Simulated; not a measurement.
# Ag4Lu, PBEsol: a self-consistent calculation at fixed positions

Program: an electronic-structure code (development build), plane waves with its own PAW datasets. The cell is a known structure type with other elements put in, at an estimated volume, with no exact symmetry. It was generated, and needn't be a real material.

## Input

Lengths are in Å, energies in eV and positions fractional. Keys for the starting density, mixing and convergence are left out.

```yaml
crystal:
  lattice:
    - [-0.01279613, -0.02178556, 4.33555882]
    - [3.51057115, -3.42843622, 2.1749887]
    - [3.52783107, 3.43289899, -2.19551483]
  atoms:
    - { symbol: Ag, position: [0.376859, 0.804623, 0.602259] }
    - { symbol: Ag, position: [0.235231, 0.3851, 0.795733] }
    - { symbol: Ag, position: [0.592554, 0.199891, 0.401515] }
    - { symbol: Ag, position: [0.819297, 0.607514, 0.210149] }
    - { symbol: Lu, position: [0.994331, 0.0105, 0.003437] }
kpoints:
  mp_grid: { grid: [5, 4, 4], shift: [0.0, 0.5, 0.0] }
magnetization:
  spin_polarized: false
scf:
  occupations: { method: gaussian, width: 0.0558 }
  lower_state_search: "off"
hamiltonian:
  pseudopotentials: { kind: paw }
  xc: pbesol
basis:
  ecutwfc: 420
```

## Result

- Free energy: -44701.0284 eV per cell, -8940.2057 eV per atom (its zero depends on the PAW datasets)
- Energy extrapolated to zero smearing: -44701.0265 eV per cell
- Valence electrons: 101
- k-points at the start of the run: 40
- Spin: not polarised

Electrons near each atom are the smooth valence density's integral over a sphere (radii in Å: Ag 1.40, Lu 1.40). The spheres may overlap, only waves up to 11 Å⁻¹ are summed, and the values aren't ionic charges.

| Atom | Electrons |
|---|---|
| Ag 1 | 18.01 |
| Ag 2 | 18.01 |
| Ag 3 | 18.02 |
| Ag 4 | 18.00 |
| Lu 5 | 22.77 |

Long-wave Fourier components of the smooth valence density, as its integral over the cell times exp(-iG·r), in electrons:

| h k l | d, Å | Re | Im |
|---|---|---|---|
| 0 0 1 | 4.908 | 3.64 | -0.31 |
| 0 1 0 | 4.902 | 6.82 | -2.12 |
| 1 0 -1 | 3.701 | 1.91 | 5.67 |
| 1 1 0 | 3.682 | 5.44 | 3.70 |
| 1 1 -1 | 3.679 | 4.72 | -3.63 |
| 1 0 0 | 3.645 | 4.07 | -2.72 |
| 0 1 1 | 3.519 | 7.25 | -0.98 |
| 0 1 -1 | 3.420 | 3.81 | -1.79 |
| 1 0 -2 | 2.550 | 7.63 | 4.30 |
| 1 -1 -1 | 2.537 | 58.1 | 0.77 |
| 1 2 0 | 2.536 | 58.7 | -2.71 |
| 1 1 1 | 2.526 | 4.88 | 2.42 |
| 1 1 -2 | 2.523 | 58.4 | 0.08 |
| 1 2 -1 | 2.516 | 5.68 | -3.35 |

This state isn't known to be the ground state.
